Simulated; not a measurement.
# Co2C2O6, r2SCAN: a self-consistent calculation at fixed positions

Program: an electronic-structure code (development build), plane waves with its own PAW datasets. The cell is a known structure type with other elements put in, at an estimated volume. It was generated, and needn't be a real material.

## Input

Lengths are in Å, energies in eV and positions fractional. Keys for the starting density, mixing and convergence are left out.

```yaml
crystal:
  lattice:
    - [4.658553, 0.0, 0.0]
    - [-2.329276, 4.034432, 0.0]
    - [-2.329276, 1.344811, 5.088415]
  atoms:
    - { symbol: Co, position: [0.0, 0.0, 0.0] }
    - { symbol: Co, position: [0.5, 0.5, 0.5] }
    - { symbol: C, position: [0.25, 0.75, 0.75] }
    - { symbol: C, position: [0.75, 0.25, 0.25] }
    - { symbol: O, position: [0.51975, 0.75, 0.75] }
    - { symbol: O, position: [0.25, 0.01975, 0.75] }
    - { symbol: O, position: [0.98025, 0.48025, 0.75] }
    - { symbol: O, position: [0.48025, 0.25, 0.25] }
    - { symbol: O, position: [0.75, 0.98025, 0.25] }
    - { symbol: O, position: [0.01975, 0.51975, 0.25] }
kpoints:
  mp_grid: { grid: [5, 5, 4], shift: [0.5, 0.5, 0.5] }
magnetization:
  spin_polarized: false
scf:
  occupations: { method: fermi_dirac }
  lower_state_search: "off"
hamiltonian:
  pseudopotentials: { kind: paw }
  xc: r2scan
basis:
  ecutwfc: 500
```

## Result

- Free energy: -14172.6188 eV per cell, -1417.2619 eV per atom (its zero depends on the PAW datasets)
- Energy extrapolated to zero smearing: -14172.4679 eV per cell
- Valence electrons: 78
- k-points at the start of the run: 30
- Spin: not polarised

Electrons near each atom are the smooth valence density's integral over a sphere (radii in Å: Co 1.39, C 1.06, O 0.95). The spheres may overlap, only waves up to 11 Å⁻¹ are summed, and the values aren't ionic charges.

| Atom | Electrons |
|---|---|
| Co 1 | 16.32 |
| Co 2 | 16.32 |
| C 3 | 6.30 |
| C 4 | 6.30 |
| O 5 | 6.02 |
| O 6 | 6.02 |
| O 7 | 6.02 |
| O 8 | 6.02 |
| O 9 | 6.02 |
| O 10 | 6.02 |

Long-wave Fourier components of the smooth valence density, as its integral over the cell times exp(-iG·r), in electrons:

| h k l | d, Å | Re | Im |
|---|---|---|---|
| 0 1 1 | 3.567 | 14.9 | 0.00 |
| 1 0 -1 | 3.567 | 14.9 | 0.00 |
| 1 -1 0 | 3.567 | 14.9 | 0.00 |
| 1 -1 -2 | 2.772 | 33.9 | 0.00 |
| 0 1 -1 | 2.772 | 33.9 | 0.00 |
| 1 0 1 | 2.772 | 33.9 | 0.00 |
| 0 0 2 | 2.544 | -4.14 | 0.00 |
| 1 1 0 | 2.329 | 15.5 | 0.00 |
| 1 -2 -1 | 2.329 | 15.5 | 0.00 |
| 2 -1 -1 | 2.329 | 15.5 | 0.00 |
| 1 -2 -2 | 2.118 | -14.6 | 0.00 |
| 2 -1 0 | 2.118 | -14.6 | 0.00 |
| 2 -1 -2 | 2.118 | 14.6 | 0.00 |
| 1 1 1 | 2.118 | 14.6 | 0.00 |

This state isn't known to be the ground state.
